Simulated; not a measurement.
# Cl4Be2, a composed functional: a self-consistent calculation at fixed positions

Program: an electronic-structure code (development build), plane waves with its own PAW datasets. The cell is a known structure type with other elements put in, then strained and with its atoms displaced. It was generated, and needn't be a real material.

## Input

Lengths are in Å, energies in eV and positions fractional. Keys for the starting density, mixing and convergence are left out.

```yaml
crystal:
  lattice:
    - [0.070481, 0.016046, 5.178752]
    - [5.246651, 0.026582, 0.070812]
    - [2.612918, 4.892116, -2.538909]
  atoms:
    - { symbol: Cl, position: [0.145602, 0.109277, 0.23961] }
    - { symbol: Cl, position: [0.889145, 0.889551, 0.75007] }
    - { symbol: Cl, position: [0.449973, 0.313815, 0.768178] }
    - { symbol: Cl, position: [0.659037, 0.642589, 0.226769] }
    - { symbol: Be, position: [0.273392, 0.946101, 0.064202] }
    - { symbol: Be, position: [0.7608, 0.985515, 0.996154] }
kpoints:
  mp_grid: { grid: [3, 3, 2], shift: [0, 0, 0] }
magnetization:
  spin_polarized: false
scf:
  occupations: { method: gaussian, width: 0.0469 }
hamiltonian:
  pseudopotentials: { kind: paw }
  xc:
    exchange: pbe
    correlation: pbe
    exx: { coeff: 0.469, omega: 0.261 }
basis:
  ecutwfc: 420
```

## Result

The hybrid ran on the mesh above. Its free energy and density were then corrected to a 4×4×4 mesh, by adding the change that a PBE run showed between the two meshes.

- Free energy: -4516.9295 eV per cell, -752.8216 eV per atom (its zero depends on the PAW datasets)
- Valence electrons: 32
- k-points at the start of the run: 10
- Spin: not polarised

Electrons near each atom are the smooth valence density's integral over a sphere (radii in Å: Cl 1.28, Be 1.31). The spheres may overlap, only waves up to 11 Å⁻¹ are summed, and the values aren't ionic charges.

| Atom | Electrons |
|---|---|
| Cl 1 | 6.31 |
| Cl 2 | 6.26 |
| Cl 3 | 6.34 |
| Cl 4 | 6.32 |
| Be 5 | 2.08 |
| Be 6 | 2.64 |

Long-wave Fourier components of the smooth valence density, as its integral over the cell times exp(-iG·r), in electrons:

| h k l | d, Å | Re | Im |
|---|---|---|---|
| 0 0 1 | 4.887 | 3.91 | -0.17 |
| 0 1 1 | 4.641 | 3.76 | 1.05 |
| 0 1 0 | 4.602 | 4.72 | -0.32 |
| 1 0 0 | 4.586 | -0.73 | 2.08 |
| 1 0 -1 | 4.564 | 1.10 | 1.59 |
| 1 1 0 | 3.736 | -0.26 | 0.24 |
| 1 -1 -1 | 3.636 | -0.51 | 0.92 |
| 1 1 1 | 2.984 | -13.9 | 1.94 |
| 1 1 -1 | 2.951 | 13.5 | -2.27 |
| 1 -1 -2 | 2.921 | -12.2 | 4.58 |
| 1 -1 0 | 2.913 | 12.0 | -3.60 |
| 0 1 2 | 2.780 | -0.20 | 0.28 |
| 1 0 1 | 2.765 | -1.59 | -0.52 |
| 0 1 -1 | 2.755 | -1.07 | -0.52 |

This state isn't known to be the ground state.
